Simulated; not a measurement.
# VLi15F16, PBE: a self-consistent calculation at fixed positions

Program: an electronic-structure code (development build), plane waves with its own PAW datasets. The cell is a crystal's, with a point defect. It was generated, and needn't be a real material.

## Input

Lengths are in Å, energies in eV and positions fractional. Keys for the starting density, mixing and convergence are left out.

```yaml
crystal:
  lattice:
    - [-4.02657972, 4.02657972, 4.02657972]
    - [4.02657972, -4.02657972, 4.02657972]
    - [4.02657972, 4.02657972, -4.02657972]
  atoms:
    - { symbol: V, position: [0.0, 0.0, 0.0], spin: 2.0 }
    - { symbol: Li, position: [0.0, 0.25, 0.75] }
    - { symbol: Li, position: [0.0, 0.5, 0.5] }
    - { symbol: Li, position: [0.0, 0.75, 0.25] }
    - { symbol: Li, position: [0.25, 0.0, 0.75] }
    - { symbol: Li, position: [0.25, 0.25, 0.5] }
    - { symbol: Li, position: [0.25, 0.5, 0.25] }
    - { symbol: Li, position: [0.25, 0.75, 0.0] }
    - { symbol: Li, position: [0.5, 0.0, 0.5] }
    - { symbol: Li, position: [0.5, 0.25, 0.25] }
    - { symbol: Li, position: [0.5, 0.5, 0.0] }
    - { symbol: Li, position: [0.5, 0.75, 0.75] }
    - { symbol: Li, position: [0.75, 0.0, 0.25] }
    - { symbol: Li, position: [0.75, 0.25, 0.0] }
    - { symbol: Li, position: [0.75, 0.5, 0.75] }
    - { symbol: Li, position: [0.75, 0.75, 0.5] }
    - { symbol: F, position: [0.5, 0.5, 0.5] }
    - { symbol: F, position: [0.5, 0.75, 0.25] }
    - { symbol: F, position: [0.5, 0.0, 0.0] }
    - { symbol: F, position: [0.5, 0.25, 0.75] }
    - { symbol: F, position: [0.75, 0.5, 0.25] }
    - { symbol: F, position: [0.75, 0.75, 0.0] }
    - { symbol: F, position: [0.75, 0.0, 0.75] }
    - { symbol: F, position: [0.75, 0.25, 0.5] }
    - { symbol: F, position: [0.0, 0.5, 0.0] }
    - { symbol: F, position: [0.0, 0.75, 0.75] }
    - { symbol: F, position: [0.0, 0.0, 0.5] }
    - { symbol: F, position: [0.0, 0.25, 0.25] }
    - { symbol: F, position: [0.25, 0.5, 0.75] }
    - { symbol: F, position: [0.25, 0.75, 0.5] }
    - { symbol: F, position: [0.25, 0.0, 0.25] }
    - { symbol: F, position: [0.25, 0.25, 0.0] }
kpoints:
  mp_grid: { grid: [3, 3, 3], shift: [0.5, 0.5, 0.5] }
magnetization:
  spin_polarized: true
scf:
  occupations: { method: gaussian, width: 0.0525 }
hamiltonian:
  pseudopotentials: { kind: paw }
  xc: pbe
basis:
  ecutwfc: 420
total_charge: 2
```

## Result

- Free energy: -18974.7507 eV per cell, -592.9610 eV per atom (its zero depends on the PAW datasets)
- Energy extrapolated to zero smearing: -18974.7507 eV per cell
- Valence electrons: 168
- k-points at the start of the run: 14 (the crystal's symmetry wasn't imposed)
- Spin: collinear
- Total spin moment of the cell: about 2.0 μB

Electrons near each atom are the smooth valence density's integral over a sphere (radii in Å: V 1.40, Li 1.40, F 0.96). The spheres may overlap, only waves up to 11 Å⁻¹ are summed, and the values aren't ionic charges. The spin moments are the program's own, from other spheres that don't overlap.

| Atom | Electrons | Spin moment, μB |
|---|---|---|
| V 1 | 12.45 | 1.55 |
| Li 2 | 3.60 | 0.00 |
| Li 3 | 3.55 | 0.00 |
| Li 4 | 3.60 | 0.00 |
| Li 5 | 3.60 | 0.00 |
| Li 6 | 3.60 | 0.00 |
| Li 7 | 3.60 | 0.00 |
| Li 8 | 3.60 | 0.00 |
| Li 9 | 3.55 | 0.00 |
| Li 10 | 3.60 | 0.00 |
| Li 11 | 3.55 | 0.00 |
| Li 12 | 3.60 | 0.00 |
| Li 13 | 3.60 | 0.00 |
| Li 14 | 3.60 | 0.00 |
| Li 15 | 3.60 | 0.00 |
| Li 16 | 3.60 | 0.00 |
| F 17 | 6.74 | 0.00 |
| F 18 | 6.74 | 0.00 |
| F 19 | 6.74 | 0.00 |
| F 20 | 6.74 | 0.00 |
| F 21 | 6.74 | 0.00 |
| F 22 | 6.74 | 0.01 |
| F 23 | 6.74 | 0.01 |
| F 24 | 6.74 | 0.00 |
| F 25 | 6.74 | 0.00 |
| F 26 | 6.74 | 0.01 |
| F 27 | 6.74 | 0.00 |
| F 28 | 6.74 | 0.01 |
| F 29 | 6.74 | 0.00 |
| F 30 | 6.74 | 0.00 |
| F 31 | 6.74 | 0.01 |
| F 32 | 6.74 | 0.01 |

Long-wave Fourier components of the smooth valence density, as its integral over the cell times exp(-iG·r), in electrons:

| h k l | d, Å | Re | Im |
|---|---|---|---|
| 0 0 1 | 5.694 | 8.24 | 0.00 |
| 0 1 0 | 5.694 | 8.26 | 0.00 |
| 0 1 -1 | 5.694 | 8.26 | 0.00 |
| 1 0 0 | 5.694 | 8.24 | 0.00 |
| 1 0 -1 | 5.694 | 8.24 | 0.00 |
| 1 -1 0 | 5.694 | 8.26 | 0.00 |
| 1 1 -1 | 4.027 | 7.27 | 0.00 |
| 1 -1 1 | 4.027 | 7.27 | 0.00 |
| 1 -1 -1 | 4.027 | 7.27 | 0.00 |
| 0 1 1 | 3.288 | 6.96 | 0.00 |
| 0 1 -2 | 3.288 | 6.96 | 0.00 |
| 0 2 -1 | 3.288 | 7.00 | 0.00 |
| 1 0 1 | 3.288 | 6.92 | 0.00 |
| 1 0 -2 | 3.288 | 6.92 | 0.00 |

This state isn't known to be the ground state.
